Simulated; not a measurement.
# SiErGa, r2SCAN: a self-consistent calculation at fixed positions

Program: an electronic-structure code (development build), plane waves with its own PAW datasets. The cell is a known structure type with other elements put in, then strained and with its atoms displaced. It was generated, and needn't be a real material.

## Input

Lengths are in Å, energies in eV and positions fractional. Keys for the starting density, mixing and convergence are left out.

```yaml
crystal:
  lattice:
    - [-0.082408, 3.32842, 3.501743]
    - [3.23168, 0.062884, 3.356451]
    - [3.302264, 3.253712, -0.0077]
  atoms:
    - { symbol: Si, position: [0.42676, 0.504679, 0.628345] }
    - { symbol: Er, position: [0.00248, 0.978808, 0.071135] }
    - { symbol: Ga, position: [0.296582, 0.258809, 0.184782] }
kpoints:
  mp_grid: { grid: [5, 5, 5], shift: [0.5, 0.5, 0.0] }
magnetization:
  spin_polarized: false
scf:
  occupations: { method: fermi_dirac }
  lower_state_search: standard
hamiltonian:
  pseudopotentials: { kind: paw }
  xc: r2scan
basis:
  ecutwfc: 500
```

## Result

- Free energy: -16525.7707 eV per cell, -5508.5902 eV per atom (its zero depends on the PAW datasets)
- Energy extrapolated to zero smearing: -16525.5854 eV per cell
- Valence electrons: 39
- k-points at the start of the run: 63
- Spin: not polarised

Electrons near each atom are the smooth valence density's integral over a sphere (radii in Å: Si 1.40, Er 1.40, Ga 1.40). The spheres may overlap, only waves up to 11 Å⁻¹ are summed, and the values aren't ionic charges.

| Atom | Electrons |
|---|---|
| Si 1 | 3.26 |
| Er 2 | 19.99 |
| Ga 3 | 12.35 |

Long-wave Fourier components of the smooth valence density, as its integral over the cell times exp(-iG·r), in electrons:

| h k l | d, Å | Re | Im |
|---|---|---|---|
| 1 0 0 | 3.960 | 12.1 | -11.1 |
| 0 0 1 | 3.845 | 17.9 | -15.2 |
| 1 1 1 | 3.836 | 13.3 | 5.55 |
| 0 1 0 | 3.741 | 13.9 | -7.89 |
| 1 1 0 | 3.428 | 7.78 | 5.81 |
| 0 1 1 | 3.306 | 6.54 | -9.07 |
| 1 0 1 | 3.258 | 5.41 | -8.44 |
| 1 0 -1 | 2.435 | 17.5 | 0.50 |
| 2 1 1 | 2.411 | 19.7 | -5.94 |
| 1 2 1 | 2.328 | 19.7 | -2.41 |
| 1 -1 0 | 2.323 | 19.6 | -3.43 |
| 1 1 2 | 2.318 | 15.5 | -5.15 |
| 0 1 -1 | 2.314 | 17.1 | 3.33 |
| 2 1 0 | 2.102 | 15.2 | 6.74 |

This state isn't known to be the ground state.
